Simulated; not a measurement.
# Ru4Tm2, a composed functional: a self-consistent calculation at fixed positions

Program: an electronic-structure code (development build), plane waves with its own PAW datasets. The cell is a known structure type with other elements put in, at an estimated volume. It was generated, and needn't be a real material.

## Input

Lengths are in Å, energies in eV and positions fractional. Keys for the starting density, mixing and convergence are left out.

```yaml
crystal:
  lattice:
    - [0.0, 3.657741, 3.657741]
    - [3.657741, 0.0, 3.657741]
    - [3.657741, 3.657741, 0.0]
  atoms:
    - { symbol: Ru, position: [0.625, 0.625, 0.625] }
    - { symbol: Ru, position: [0.125, 0.625, 0.625] }
    - { symbol: Ru, position: [0.625, 0.625, 0.125] }
    - { symbol: Ru, position: [0.625, 0.125, 0.625] }
    - { symbol: Tm, position: [0.0, 0.0, 0.0] }
    - { symbol: Tm, position: [0.25, 0.25, 0.25] }
kpoints:
  mp_grid: { grid: [3, 3, 3], shift: [0, 0, 0] }
magnetization:
  spin_polarized: false
scf:
  occupations: { method: fermi_dirac }
hamiltonian:
  pseudopotentials: { kind: paw }
  xc:
    exchange: pbe
    correlation: pbe
    exx: { coeff: 0.107, omega: 0.262 }
basis:
  ecutwfc: 420
```

## Result

The hybrid ran on the mesh above. Its free energy and density were then corrected to a 4×4×4 mesh, by adding the change that a PBE run showed between the two meshes.

- Free energy: -49337.4052 eV per cell, -8222.9009 eV per atom (its zero depends on the PAW datasets)
- Valence electrons: 110
- Spin: not polarised

Electrons near each atom are the smooth valence density's integral over a sphere (radii in Å: Ru 1.40, Tm 1.40). The spheres may overlap, only waves up to 11 Å⁻¹ are summed, and the values aren't ionic charges.

| Atom | Electrons |
|---|---|
| Ru 1 | 15.47 |
| Ru 2 | 15.47 |
| Ru 3 | 15.47 |
| Ru 4 | 15.47 |
| Tm 5 | 21.09 |
| Tm 6 | 21.09 |

Long-wave Fourier components of the smooth valence density, as the integral over the cell of the density times exp(-iG·r), in electrons:

| h k l | d, Å | Re | Im |
|---|---|---|---|
| 0 0 1 | 4.224 | 1.22 | -1.23 |
| 0 1 0 | 4.224 | 1.22 | -1.23 |
| 1 0 0 | 4.224 | 1.23 | -1.22 |
| 1 1 1 | 4.224 | 1.23 | 1.22 |
| 0 1 -1 | 2.586 | 28.5 | 0.00 |
| 1 0 -1 | 2.586 | 28.5 | 0.01 |
| 1 1 2 | 2.586 | 28.5 | -0.01 |
| 1 2 1 | 2.586 | 28.5 | -0.01 |
| 1 -1 0 | 2.586 | 28.5 | 0.01 |
| 2 1 1 | 2.586 | 28.5 | 0.00 |
| 0 2 1 | 2.206 | 22.2 | 22.2 |
| 1 2 2 | 2.206 | 22.2 | -22.2 |
| 2 0 1 | 2.206 | 22.2 | 22.2 |
| 2 1 2 | 2.206 | 22.2 | -22.2 |

This state isn't known to be the ground state. Spin polarisation was switched off, and a magnetic state may lie much lower.
